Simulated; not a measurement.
# Ag2O2S2La2, r2SCAN: a self-consistent calculation at fixed positions

Program: an electronic-structure code (development build), plane waves with its own PAW datasets. The cell is strained, with displaced atoms. It was generated, and needn't be a real material.

## Input

Lengths are in Å, energies in eV and positions fractional. Keys for the starting density, mixing and convergence are left out.

```yaml
crystal:
  lattice:
    - [4.117913, 0.022431, 0.024737]
    - [0.022431, 4.131245, 0.00539]
    - [0.055209, 0.01203, 9.158602]
  atoms:
    - { symbol: Ag, position: [0.764063, 0.250985, 0.501803] }
    - { symbol: Ag, position: [0.239194, 0.760306, 0.498498] }
    - { symbol: O, position: [0.734413, 0.23854, 0.008158] }
    - { symbol: O, position: [0.257725, 0.756814, 0.983394] }
    - { symbol: S, position: [0.234171, 0.259184, 0.687898] }
    - { symbol: S, position: [0.76168, 0.764262, 0.307984] }
    - { symbol: La, position: [0.265569, 0.242611, 0.139824] }
    - { symbol: La, position: [0.734786, 0.753211, 0.853509] }
kpoints:
  mp_grid: { grid: [5, 4, 2], shift: [0.0, 0.5, 0.0] }
magnetization:
  spin_polarized: false
scf:
  occupations: { method: fermi_dirac, width: 0.0172 }
  lower_state_search: "off"
hamiltonian:
  pseudopotentials: { kind: paw }
  xc: r2scan
basis:
  ecutwfc: 500
```

## Result

- Free energy: -30698.3038 eV per cell, -3837.2880 eV per atom (its zero depends on the PAW datasets)
- Energy extrapolated to zero smearing: -30698.3038 eV per cell
- Valence electrons: 84
- k-points at the start of the run: 20
- Spin: not polarised

Electrons near each atom are the smooth valence density's integral over a sphere (radii in Å: Ag 1.40, O 0.95, S 1.32, La 1.40). The spheres may overlap, only waves up to 11 Å⁻¹ are summed, and the values aren't ionic charges.

| Atom | Electrons |
|---|---|
| Ag 1 | 18.06 |
| Ag 2 | 18.05 |
| O 3 | 5.71 |
| O 4 | 5.70 |
| S 5 | 5.32 |
| S 6 | 5.31 |
| La 7 | 8.16 |
| La 8 | 8.17 |

Long-wave Fourier components of the smooth valence density, as its integral over the cell times exp(-iG·r), in electrons:

| h k l | d, Å | Re | Im |
|---|---|---|---|
| 0 0 1 | 9.158 | -16.5 | 0.54 |
| 0 0 2 | 4.579 | 33.0 | 0.23 |
| 0 1 0 | 4.131 | 2.04 | -0.02 |
| 1 0 0 | 4.117 | 1.10 | -0.03 |
| 1 0 1 | 3.772 | -5.22 | 0.02 |
| 0 1 1 | 3.769 | -2.42 | -0.70 |
| 0 1 -1 | 3.762 | 2.29 | 0.55 |
| 1 0 -1 | 3.739 | -2.65 | -0.15 |
| 1 0 2 | 3.080 | -8.75 | -0.46 |
| 0 1 2 | 3.071 | -12.7 | -0.34 |
| 0 1 -2 | 3.063 | 15.0 | -0.72 |
| 0 0 3 | 3.053 | -19.2 | 0.52 |
| 1 0 -2 | 3.044 | 10.8 | -0.35 |
| 1 1 0 | 2.932 | 21.1 | -0.57 |

This state isn't known to be the ground state.
